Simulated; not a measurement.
# Y2Cl2O2, PBE: a self-consistent calculation at fixed positions

Program: an electronic-structure code (development build), plane waves with its own PAW datasets. The cell is a known structure type with other elements put in, at an estimated volume. It was generated, and needn't be a real material.

## Input

Lengths are in Å, energies in eV and positions fractional. Keys for the starting density, mixing and convergence are left out.

```yaml
crystal:
  lattice:
    - [4.205884, 0.0, 0.0]
    - [-2.102942, 3.642404, 0.0]
    - [-2.102942, 1.214135, 6.974734]
  atoms:
    - { symbol: "Y", position: [0.2412, 0.7588, 0.7236] }
    - { symbol: "Y", position: [0.7588, 0.2412, 0.2764] }
    - { symbol: Cl, position: [0.372, 0.628, 0.116] }
    - { symbol: Cl, position: [0.628, 0.372, 0.884] }
    - { symbol: O, position: [0.117, 0.883, 0.351] }
    - { symbol: O, position: [0.883, 0.117, 0.649] }
kpoints:
  mp_grid: { grid: [5, 5, 3], shift: [0.5, 0.5, 0.0] }
magnetization:
  spin_polarized: false
scf:
  occupations: { method: fermi_dirac }
  lower_state_search: "off"
hamiltonian:
  pseudopotentials: { kind: paw }
  xc: pbe
basis:
  ecutwfc: 420
```

## Result

- Free energy: -11001.7082 eV per cell, -1833.6180 eV per atom (its zero depends on the PAW datasets)
- Energy extrapolated to zero smearing: -11001.7082 eV per cell
- Valence electrons: 48
- k-points at the start of the run: 24
- Spin: not polarised

Electrons near each atom are the smooth valence density's integral over a sphere (radii in Å: Y 1.40, Cl 1.28, O 0.95). The spheres may overlap, only waves up to 11 Å⁻¹ are summed, and the values aren't ionic charges.

| Atom | Electrons |
|---|---|
| Y 1 | 8.77 |
| Y 2 | 8.77 |
| Cl 3 | 6.43 |
| Cl 4 | 6.43 |
| O 5 | 5.58 |
| O 6 | 5.58 |

Long-wave Fourier components of the smooth valence density, as its integral over the cell times exp(-iG·r), in electrons:

| h k l | d, Å | Re | Im |
|---|---|---|---|
| 0 0 1 | 6.975 | -0.74 | 0.00 |
| 0 1 0 | 3.588 | 2.17 | 0.00 |
| 1 0 0 | 3.588 | 2.17 | 0.00 |
| 1 -1 -1 | 3.588 | 2.17 | 0.00 |
| 0 0 2 | 3.487 | -13.6 | 0.00 |
| 0 1 1 | 3.440 | -11.3 | 0.00 |
| 1 0 -1 | 3.440 | -11.3 | 0.00 |
| 1 -1 0 | 3.440 | -11.3 | 0.00 |
| 0 1 -1 | 2.989 | -5.88 | 0.00 |
| 1 0 1 | 2.989 | -5.88 | 0.00 |
| 1 -1 -2 | 2.989 | -5.88 | 0.00 |
| 0 1 2 | 2.748 | -0.84 | 0.00 |
| 1 0 -2 | 2.748 | -0.84 | 0.00 |
| 1 -1 1 | 2.748 | -0.84 | 0.00 |

This state isn't known to be the ground state.
